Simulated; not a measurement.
# Al2O2Pt8, a composed functional: a self-consistent calculation at fixed positions

Program: an electronic-structure code (development build), plane waves with its own PAW datasets. The cell is a known structure type with other elements put in, at an estimated volume. It was generated, and needn't be a real material.

## Input

Lengths are in Å, energies in eV and positions fractional. Keys for the starting density, mixing and convergence are left out.

```yaml
crystal:
  lattice:
    - [5.036626, 3.168371, 0.0]
    - [5.036626, -3.168371, 0.0]
    - [0.201543, 0.0, -5.039814]
  atoms:
    - { symbol: Al, position: [0.259, 0.259, 0.5142] }
    - { symbol: Al, position: [0.741, 0.741, 0.4858] }
    - { symbol: O, position: [0.7716, 0.2284, 0.0] }
    - { symbol: O, position: [0.2284, 0.7716, 0.0] }
    - { symbol: Pt, position: [0.3953, 0.9055, 0.6988] }
    - { symbol: Pt, position: [0.0945, 0.6047, 0.3012] }
    - { symbol: Pt, position: [0.6047, 0.0945, 0.3012] }
    - { symbol: Pt, position: [0.9055, 0.3953, 0.6988] }
    - { symbol: Pt, position: [0.1141, 0.1141, 0.2209] }
    - { symbol: Pt, position: [0.8859, 0.8859, 0.7791] }
    - { symbol: Pt, position: [0.4023, 0.4023, 0.8025] }
    - { symbol: Pt, position: [0.5977, 0.5977, 0.1975] }
kpoints:
  mp_grid: { grid: [4, 4, 4], shift: [0.0, 0.0, 0.0] }
magnetization:
  spin_polarized: false
scf:
  occupations: { method: fermi_dirac }
  lower_state_search: "off"
hamiltonian:
  pseudopotentials: { kind: paw }
  xc: { exchange: r2scan, correlation: pbe }
basis:
  ecutwfc: 500
```

## Result

- Free energy: -102481.9620 eV per cell, -8540.1635 eV per atom (its zero depends on the PAW datasets)
- Energy extrapolated to zero smearing: -102481.8502 eV per cell
- Valence electrons: 162
- k-points at the start of the run: 24
- Spin: not polarised

Electrons near each atom are the smooth valence density's integral over a sphere (radii in Å: Al 1.40, O 0.95, Pt 1.40). The spheres may overlap, only waves up to 11 Å⁻¹ are summed, and the values aren't ionic charges.

| Atom | Electrons |
|---|---|
| Al 1 | 5.87 |
| Al 2 | 5.87 |
| O 3 | 5.75 |
| O 4 | 5.75 |
| Pt 5 | 17.42 |
| Pt 6 | 17.42 |
| Pt 7 | 17.42 |
| Pt 8 | 17.42 |
| Pt 9 | 17.15 |
| Pt 10 | 17.15 |
| Pt 11 | 17.15 |
| Pt 12 | 17.15 |

Long-wave Fourier components of the smooth valence density, as its integral over the cell times exp(-iG·r), in electrons:

| h k l | d, Å | Re | Im |
|---|---|---|---|
| 0 1 0 | 5.362 | 0.42 | 0.00 |
| 1 0 0 | 5.362 | 0.42 | 0.00 |
| 0 0 1 | 5.040 | 3.02 | 0.00 |
| 1 1 0 | 5.033 | 2.19 | 0.00 |
| 0 1 1 | 3.712 | -3.27 | 0.00 |
| 1 0 1 | 3.712 | -3.27 | 0.00 |
| 1 1 1 | 3.635 | 18.1 | 0.00 |
| 0 1 -1 | 3.634 | -1.03 | 0.00 |
| 1 0 -1 | 3.634 | -1.03 | 0.00 |
| 1 1 -1 | 3.492 | 21.1 | 0.00 |
| 1 -1 0 | 3.168 | -6.88 | 0.00 |
| 1 2 0 | 2.965 | -5.98 | 0.00 |
| 2 1 0 | 2.965 | -5.98 | 0.00 |
| 1 -1 1 | 2.682 | 13.7 | 0.00 |

This state isn't known to be the ground state.
